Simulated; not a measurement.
# ISr2N, a composed functional: a self-consistent calculation at fixed positions

Program: an electronic-structure code (development build), plane waves with its own PAW datasets. The cell is strained, with displaced atoms. It was generated, and needn't be a real material.

## Input

Lengths are in Å, energies in eV and positions fractional. Keys for the starting density, mixing and convergence are left out.

```yaml
crystal:
  lattice:
    - [2.024301, 3.501924, -0.000837]
    - [-2.03165, 3.506167, 0.019063]
    - [-2.067432, 1.19035, 7.799279]
  atoms:
    - { symbol: I, position: [0.983928, 0.012792, 0.993311] }
    - { symbol: Sr, position: [0.301732, 0.433316, 0.833633] }
    - { symbol: Sr, position: [0.710939, 0.554365, 0.165242] }
    - { symbol: "N", position: [0.486682, 0.000475, 0.48615] }
kpoints:
  mp_grid: { grid: [5, 5, 3], shift: [0.0, 0.5, 0.0] }
magnetization:
  spin_polarized: false
scf:
  occupations: { method: fermi_dirac }
  lower_state_search: "off"
hamiltonian:
  pseudopotentials: { kind: paw }
  xc: { exchange: r2scan, correlation: pbesol }
basis:
  ecutwfc: 500
```

## Result

- Free energy: -15039.9996 eV per cell, -3759.9999 eV per atom (its zero depends on the PAW datasets)
- Energy extrapolated to zero smearing: -15039.9219 eV per cell
- Valence electrons: 42
- k-points at the start of the run: 38
- Spin: not polarised

Electrons near each atom are the smooth valence density's integral over a sphere (radii in Å: I 1.40, Sr 1.40, N 1.02). The spheres may overlap, only waves up to 11 Å⁻¹ are summed, and the values aren't ionic charges.

| Atom | Electrons |
|---|---|
| I 1 | 15.77 |
| Sr 2 | 8.47 |
| Sr 3 | 8.39 |
| N 4 | 4.23 |

Long-wave Fourier components of the smooth valence density, as its integral over the cell times exp(-iG·r), in electrons:

| h k l | d, Å | Re | Im |
|---|---|---|---|
| 0 0 1 | 7.786 | 19.3 | 0.25 |
| 0 0 2 | 3.893 | 10.5 | 1.70 |
| 0 1 1 | 3.480 | 5.88 | -0.83 |
| 1 0 0 | 3.465 | 4.37 | 0.94 |
| 1 1 0 | 3.463 | 6.46 | -0.07 |
| 1 0 -1 | 3.365 | 4.56 | 1.08 |
| 1 1 1 | 3.361 | 5.16 | 1.29 |
| 0 1 0 | 3.354 | 4.98 | -1.28 |
| 0 1 2 | 3.025 | 20.8 | 0.94 |
| 1 0 1 | 2.999 | 19.6 | 1.79 |
| 1 1 -1 | 2.998 | 20.9 | -0.28 |
| 1 0 -2 | 2.813 | 0.55 | 0.73 |
| 1 1 2 | 2.810 | -0.48 | 0.19 |
| 0 1 -1 | 2.793 | -0.29 | -1.13 |

This state isn't known to be the ground state.
